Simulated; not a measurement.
# TeTiPt, a composed functional: a self-consistent calculation at fixed positions

Program: an electronic-structure code (development build), plane waves with its own PAW datasets. The cell is a known structure type with other elements put in, then strained and with its atoms displaced. It was generated, and needn't be a real material.

## Input

Lengths are in Å, energies in eV and positions fractional. Keys for the starting density, mixing and convergence are left out.

```yaml
crystal:
  lattice:
    - [0.014548, 3.202793, 3.203222]
    - [3.236969, -0.040695, 3.258465]
    - [3.167736, 3.188803, 0.028538]
  atoms:
    - { symbol: Te, position: [0.489541, 0.501873, 0.508386] }
    - { symbol: Ti, position: [0.015845, 0.990145, 0.995754] }
    - { symbol: Pt, position: [0.251107, 0.256611, 0.247907] }
kpoints:
  mp_grid: { grid: [3, 3, 3], shift: [0, 0, 0] }
magnetization:
  spin_polarized: false
scf:
  occupations: { method: fermi_dirac, width: 0.0559 }
hamiltonian:
  pseudopotentials: { kind: paw }
  xc: { exchange: pbe, correlation: pbe, exx: { coeff: 0.237 } }
basis:
  ecutwfc: 420
```

## Result

The hybrid ran on the mesh above. Its free energy and density were then corrected to a 5×5×5 mesh, by adding the change that a PBE run showed between the two meshes.

- Free energy: -22005.8576 eV per cell, -7335.2859 eV per atom (its zero depends on the PAW datasets)
- Valence electrons: 46
- k-points at the start of the run: 14
- Spin: not polarised

Electrons near each atom are the smooth valence density's integral over a sphere (radii in Å: Te 1.40, Ti 1.40, Pt 1.40). The spheres may overlap, only waves up to 11 Å⁻¹ are summed, and the values aren't ionic charges.

| Atom | Electrons |
|---|---|
| Te 1 | 14.15 |
| Ti 2 | 10.60 |
| Pt 3 | 17.17 |

Long-wave Fourier components of the smooth valence density, as its integral over the cell times exp(-iG·r), in electrons:

| h k l | d, Å | Re | Im |
|---|---|---|---|
| 0 1 0 | 3.769 | -3.21 | -12.3 |
| 1 1 1 | 3.706 | -2.18 | 12.7 |
| 1 0 0 | 3.684 | -2.72 | -14.4 |
| 0 0 1 | 3.662 | -2.44 | -11.9 |
| 1 0 1 | 3.216 | 5.85 | -0.49 |
| 1 1 0 | 3.216 | 5.87 | 0.80 |
| 0 1 1 | 3.194 | 5.80 | 0.37 |
| 1 2 1 | 2.296 | 20.7 | -0.40 |
| 1 -1 0 | 2.285 | 20.5 | -0.09 |
| 0 1 -1 | 2.283 | 20.5 | 0.04 |
| 2 1 1 | 2.265 | 20.3 | -0.48 |
| 1 1 2 | 2.247 | 20.1 | -0.43 |
| 1 0 -1 | 2.237 | 19.9 | -0.05 |
| 1 2 0 | 1.959 | -0.59 | 5.88 |

This state isn't known to be the ground state.
